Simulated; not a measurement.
# YCsS2, a composed functional: a self-consistent calculation at fixed positions

Program: an electronic-structure code (development build), plane waves with its own PAW datasets. The cell is a known structure type with other elements put in, at an estimated volume. It was generated, and needn't be a real material.

## Input

Lengths are in Å, energies in eV and positions fractional. Keys for the starting density, mixing and convergence are left out.

```yaml
crystal:
  lattice:
    - [4.214754, 0.0, 0.0]
    - [-2.107377, 3.650086, 0.0]
    - [0.0, -2.433387, 7.645027]
  atoms:
    - { symbol: "Y", position: [0.5, 0.0, 0.5] }
    - { symbol: Cs, position: [0.0, 0.0, 0.0] }
    - { symbol: S, position: [0.23444, 0.46888, 0.70332] }
    - { symbol: S, position: [0.76556, 0.53112, 0.29668] }
kpoints:
  mp_grid: { grid: [5, 5, 3], shift: [0.0, 0.0, 0.5] }
magnetization:
  spin_polarized: false
scf:
  occupations: { method: fermi_dirac }
  lower_state_search: "off"
hamiltonian:
  pseudopotentials: { kind: paw }
  xc: { exchange: r2scan, correlation: pbesol }
basis:
  ecutwfc: 500
```

## Result

- Free energy: -11388.4044 eV per cell, -2847.1011 eV per atom (its zero depends on the PAW datasets)
- Energy extrapolated to zero smearing: -11388.4044 eV per cell
- Valence electrons: 32
- k-points at the start of the run: 24
- Spin: not polarised

Electrons near each atom are the smooth valence density's integral over a sphere (radii in Å: Y 1.40, Cs 1.40, S 1.32). The spheres may overlap, only waves up to 11 Å⁻¹ are summed, and the values aren't ionic charges.

| Atom | Electrons |
|---|---|
| Y 1 | 8.61 |
| Cs 2 | 6.74 |
| S 3 | 5.39 |
| S 4 | 5.39 |

Long-wave Fourier components of the smooth valence density, as the integral over the cell of the density times exp(-iG·r), in electrons:

| h k l | d, Å | Re | Im |
|---|---|---|---|
| 0 0 1 | 7.645 | -5.17 | 0.00 |
| 0 0 2 | 3.822 | 4.62 | 0.00 |
| 0 1 -1 | 3.605 | -1.34 | 0.00 |
| 1 0 0 | 3.605 | -1.34 | 0.00 |
| 1 -1 0 | 3.605 | -1.34 | 0.00 |
| 0 1 0 | 3.478 | 3.21 | 0.00 |
| 1 0 -1 | 3.478 | 3.21 | 0.00 |
| 1 -1 1 | 3.478 | 3.21 | 0.00 |
| 0 1 -2 | 3.079 | 13.7 | 0.00 |
| 1 0 1 | 3.079 | 13.7 | 0.00 |
| 1 -1 -1 | 3.079 | 13.7 | 0.00 |
| 0 1 1 | 2.856 | 0.10 | 0.00 |
| 1 0 -2 | 2.856 | 0.10 | 0.00 |
| 1 -1 2 | 2.856 | 0.10 | 0.00 |

This state isn't known to be the ground state.
